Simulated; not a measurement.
# Ba4Fe2Mo2O12, PBE: a self-consistent calculation at fixed positions

Program: an electronic-structure code (development build), plane waves with its own PAW datasets. The cell matches entry 1533033 of the Crystallography Open Database, at 1.025 times its volume per atom.

## Input

Lengths are in Å, energies in eV and positions fractional. Keys for the starting density, mixing and convergence are left out.

```yaml
crystal:
  lattice:
    - [4.06816341, 4.06816341, 8.13632682]
    - [-4.06816341, 4.06816341, 0.0]
    - [4.06816341, 4.06816341, 0.0]
  atoms:
    - { symbol: Ba, position: [0.25, 0.0, 0.25] }
    - { symbol: Ba, position: [0.75, 0.5, 0.25] }
    - { symbol: Ba, position: [0.25, 0.5, 0.75] }
    - { symbol: Ba, position: [0.75, 0.0, 0.75] }
    - { symbol: Fe, position: [0.0, 0.5, 0.5] }
    - { symbol: Fe, position: [0.5, 0.0, 0.5] }
    - { symbol: Mo, position: [0.0, 0.0, 0.0] }
    - { symbol: Mo, position: [0.5, 0.5, 0.0] }
    - { symbol: O, position: [0.0, 0.7568, 0.2432] }
    - { symbol: O, position: [0.5, 0.2568, 0.2432] }
    - { symbol: O, position: [0.0, 0.2432, 0.2432] }
    - { symbol: O, position: [0.5, 0.7432, 0.2432] }
    - { symbol: O, position: [0.0, 0.2432, 0.7568] }
    - { symbol: O, position: [0.5, 0.7432, 0.7568] }
    - { symbol: O, position: [0.0, 0.7568, 0.7568] }
    - { symbol: O, position: [0.5, 0.2568, 0.7568] }
    - { symbol: O, position: [0.2432, 0.0, 0.7568] }
    - { symbol: O, position: [0.7432, 0.5, 0.7568] }
    - { symbol: O, position: [0.2568, 0.5, 0.2432] }
    - { symbol: O, position: [0.7568, 0.0, 0.2432] }
kpoints:
  mp_grid: { grid: [3, 3, 4], shift: [0.0, 0.0, 0.5] }
magnetization:
  spin_polarized: true
scf:
  occupations: { method: fermi_dirac }
hamiltonian:
  pseudopotentials: { kind: paw }
  xc: pbe
basis:
  ecutwfc: 420
```

## Result

- Free energy: -49496.5071 eV per cell, -2474.8254 eV per atom (its zero depends on the PAW datasets)
- Energy extrapolated to zero smearing: -49496.4301 eV per cell
- Valence electrons: 172
- k-points at the start of the run: 12
- Spin: collinear
- Total spin moment of the cell: about 8.0 μB

Electrons near each atom are the smooth valence density's integral over a sphere (radii in Å: Ba 1.40, Fe 1.40, Mo 1.40, O 0.95). The spheres may overlap, only waves up to 11 Å⁻¹ are summed, and the values aren't ionic charges. The spin moments are the program's own, from other spheres that don't overlap.

| Atom | Electrons | Spin moment, μB |
|---|---|---|
| Ba 1 | 7.41 | 0.00 |
| Ba 2 | 7.41 | 0.00 |
| Ba 3 | 7.41 | 0.00 |
| Ba 4 | 7.41 | 0.00 |
| Fe 5 | 15.52 | 3.56 |
| Fe 6 | 15.52 | 3.56 |
| Mo 7 | 13.33 | -0.18 |
| Mo 8 | 13.33 | -0.18 |
| O 9 | 5.69 | 0.08 |
| O 10 | 5.69 | 0.08 |
| O 11 | 5.69 | 0.08 |
| O 12 | 5.69 | 0.08 |
| O 13 | 5.69 | 0.08 |
| O 14 | 5.69 | 0.08 |
| O 15 | 5.69 | 0.08 |
| O 16 | 5.69 | 0.08 |
| O 17 | 5.69 | 0.08 |
| O 18 | 5.69 | 0.08 |
| O 19 | 5.69 | 0.08 |
| O 20 | 5.69 | 0.08 |

Long-wave Fourier components of the smooth valence density, as its integral over the cell times exp(-iG·r), in electrons:

| h k l | d, Å | Re | Im |
|---|---|---|---|
| 0 0 1 | 4.697 | -3.37 | 0.00 |
| 1 1 0 | 4.697 | -3.37 | 0.00 |
| 1 -1 0 | 4.697 | -3.37 | 0.00 |
| 2 0 1 | 4.697 | -3.37 | 0.00 |
| 1 1 1 | 4.068 | 44.5 | 0.00 |
| 1 -1 1 | 4.068 | 44.5 | 0.00 |
| 2 0 0 | 4.068 | 44.4 | 0.00 |
| 0 2 0 | 2.877 | 31.6 | 0.00 |
| 1 1 -1 | 2.877 | 31.6 | 0.00 |
| 1 -1 -1 | 2.877 | 31.6 | 0.00 |
| 2 0 2 | 2.877 | 31.6 | 0.00 |
| 3 1 1 | 2.877 | 31.6 | 0.00 |
| 3 -1 1 | 2.877 | 31.6 | 0.00 |
| 0 2 1 | 2.453 | -8.67 | 0.00 |

This state isn't known to be the ground state.
